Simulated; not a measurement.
# Ge6Ba3Al6, r2SCAN: a self-consistent calculation at fixed positions

Program: an electronic-structure code (development build), plane waves with its own PAW datasets. The cell is a slab in vacuum. It was generated, and needn't be a real material.

## Input

Lengths are in Å, energies in eV and positions fractional. Keys for the starting density, mixing and convergence are left out.

```yaml
crystal:
  lattice:
    - [4.34011, 0.0, 0.0]
    - [-0.023783, 4.364817, 0.0]
    - [0.0, 0.0, 35.61811277]
  atoms:
    - { symbol: Ge, position: [0.784262, 0.736611, 0.39675175] }
    - { symbol: Ge, position: [0.166462, 0.142743, 0.57886582] }
    - { symbol: Ge, position: [0.531249, 0.582753, 0.76135737] }
    - { symbol: Ge, position: [0.781567, 0.82859, 0.28370368] }
    - { symbol: Ge, position: [0.220934, 0.246593, 0.46928933] }
    - { symbol: Ge, position: [0.620298, 0.732348, 0.66435357] }
    - { symbol: Ba, position: [0.185143, 0.285518, 0.33694488] }
    - { symbol: Ba, position: [0.666395, 0.645189, 0.52302134] }
    - { symbol: Ba, position: [0.081686, 0.158288, 0.72189474] }
    - { symbol: Al, position: [0.796607, 0.317692, 0.23864263] }
    - { symbol: Al, position: [0.220382, 0.74119, 0.43457437] }
    - { symbol: Al, position: [0.636246, 0.203402, 0.62177849] }
    - { symbol: Al, position: [0.286314, 0.824439, 0.24015975] }
    - { symbol: Al, position: [0.767254, 0.23499, 0.42576295] }
    - { symbol: Al, position: [0.144907, 0.740581, 0.61853037] }
kpoints:
  mp_grid: { grid: [4, 4, 1], shift: [0.5, 0.5, 0.0] }
magnetization:
  spin_polarized: false
scf:
  occupations: { method: fermi_dirac, width: 0.0407 }
  lower_state_search: "off"
hamiltonian:
  pseudopotentials: { kind: paw }
  xc: r2scan
efield:
  axis: 3
  dipole_correction: true
  amplitude: -0.151
basis:
  ecutwfc: 500
```

## Result

- Free energy: -46954.0249 eV per cell, -3130.2683 eV per atom (its zero depends on the PAW datasets)
- Energy extrapolated to zero smearing: -46954.0045 eV per cell
- Valence electrons: 132
- k-points at the start of the run: 8
- Spin: not polarised

Electrons near each atom are the smooth valence density's integral over a sphere (radii in Å: Ge 1.40, Ba 1.40, Al 1.40). The spheres may overlap, only waves up to 11 Å⁻¹ are summed, and the values aren't ionic charges.

| Atom | Electrons |
|---|---|
| Ge 1 | 13.28 |
| Ge 2 | 13.12 |
| Ge 3 | 12.56 |
| Ge 4 | 12.93 |
| Ge 5 | 13.15 |
| Ge 6 | 12.95 |
| Ba 7 | 7.33 |
| Ba 8 | 7.36 |
| Ba 9 | 7.36 |
| Al 10 | 1.74 |
| Al 11 | 2.17 |
| Al 12 | 1.97 |
| Al 13 | 1.77 |
| Al 14 | 2.15 |
| Al 15 | 2.06 |

Long-wave Fourier components of the smooth valence density, as the integral over the cell of the density times exp(-iG·r), in electrons:

| h k l | d, Å | Re | Im |
|---|---|---|---|
| 0 0 1 | 35.618 | -72.1 | 6.16 |
| 0 0 2 | 17.809 | -14.6 | 2.84 |
| 0 0 3 | 11.873 | 17.7 | -8.84 |
| 0 0 4 | 8.905 | 14.8 | 0.89 |
| 0 0 5 | 7.124 | -4.25 | -0.13 |
| 0 0 6 | 5.936 | -18.6 | 10.6 |
| 0 0 7 | 5.088 | 8.76 | -5.33 |
| 0 0 8 | 4.452 | 5.28 | -11.7 |
| 0 1 0 | 4.365 | -0.40 | 12.5 |
| 1 0 0 | 4.340 | -2.12 | 8.20 |
| 0 1 1 | 4.332 | -1.11 | -6.89 |
| 0 1 -1 | 4.332 | -6.50 | 10.3 |
| 1 0 1 | 4.308 | 3.42 | -14.4 |
| 1 0 -1 | 4.308 | -14.8 | 20.7 |

This state isn't known to be the ground state.
